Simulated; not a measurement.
# IBeLi2Sb2, revPBE: a self-consistent calculation at fixed positions

Program: an electronic-structure code (development build), plane waves with its own PAW datasets. The cell is a crystal's, with a point defect. It was generated, and needn't be a real material.

## Input

Lengths are in Å, energies in eV and positions fractional. Keys for the starting density, mixing and convergence are left out.

```yaml
crystal:
  lattice:
    - [4.622611, -0.027102, -0.018791]
    - [-2.334777, 4.035503, -0.007126]
    - [-0.030485, -0.03095, 7.421884]
  atoms:
    - { symbol: I, position: [0.338496, 0.670489, 0.997831] }
    - { symbol: Be, position: [0.662109, 0.322829, 0.503683] }
    - { symbol: Li, position: [0.011148, 0.005964, 0.153949] }
    - { symbol: Li, position: [0.004318, 0.996128, 0.659431] }
    - { symbol: Sb, position: [0.339128, 0.669317, 0.381536] }
    - { symbol: Sb, position: [0.665169, 0.33711, 0.888235] }
kpoints:
  mp_grid: { grid: [5, 5, 3], shift: [0.0, 0.5, 0.0] }
magnetization:
  spin_polarized: false
scf:
  occupations: { method: fermi_dirac }
  lower_state_search: "off"
hamiltonian:
  pseudopotentials: { kind: paw }
  xc: revpbe
basis:
  ecutwfc: 420
```

## Result

- Free energy: -21002.0481 eV per cell, -3500.3414 eV per atom (its zero depends on the PAW datasets)
- Energy extrapolated to zero smearing: -21001.9946 eV per cell
- Valence electrons: 55
- k-points at the start of the run: 38
- Spin: not polarised

Electrons near each atom are the smooth valence density's integral over a sphere (radii in Å: I 1.40, Be 1.31, Li 1.40, Sb 1.40). The spheres may overlap, only waves up to 11 Å⁻¹ are summed, and the values aren't ionic charges.

| Atom | Electrons |
|---|---|
| I 1 | 15.25 |
| Be 2 | 1.34 |
| Li 3 | 2.53 |
| Li 4 | 2.46 |
| Sb 5 | 13.08 |
| Sb 6 | 13.20 |

Long-wave Fourier components of the smooth valence density, as its integral over the cell times exp(-iG·r), in electrons:

| h k l | d, Å | Re | Im |
|---|---|---|---|
| 0 0 1 | 7.421 | 14.1 | -0.10 |
| 1 -1 0 | 4.028 | -12.8 | 9.72 |
| 0 1 0 | 4.022 | -13.1 | 10.2 |
| 1 0 0 | 3.987 | -14.1 | -9.72 |
| 0 0 2 | 3.711 | 13.6 | 17.1 |
| 0 1 -1 | 3.548 | -16.8 | -2.32 |
| 1 -1 -1 | 3.545 | -16.8 | -2.89 |
| 1 -1 1 | 3.536 | 6.40 | -2.47 |
| 1 0 -1 | 3.529 | 5.74 | 2.22 |
| 0 1 1 | 3.524 | 5.77 | -2.49 |
| 1 0 1 | 3.496 | -16.7 | 2.79 |
| 0 1 -2 | 2.739 | -6.39 | 18.7 |
| 1 -1 -2 | 2.733 | -6.58 | 18.2 |
| 1 0 -2 | 2.732 | -7.44 | 4.78 |

This state isn't known to be the ground state.
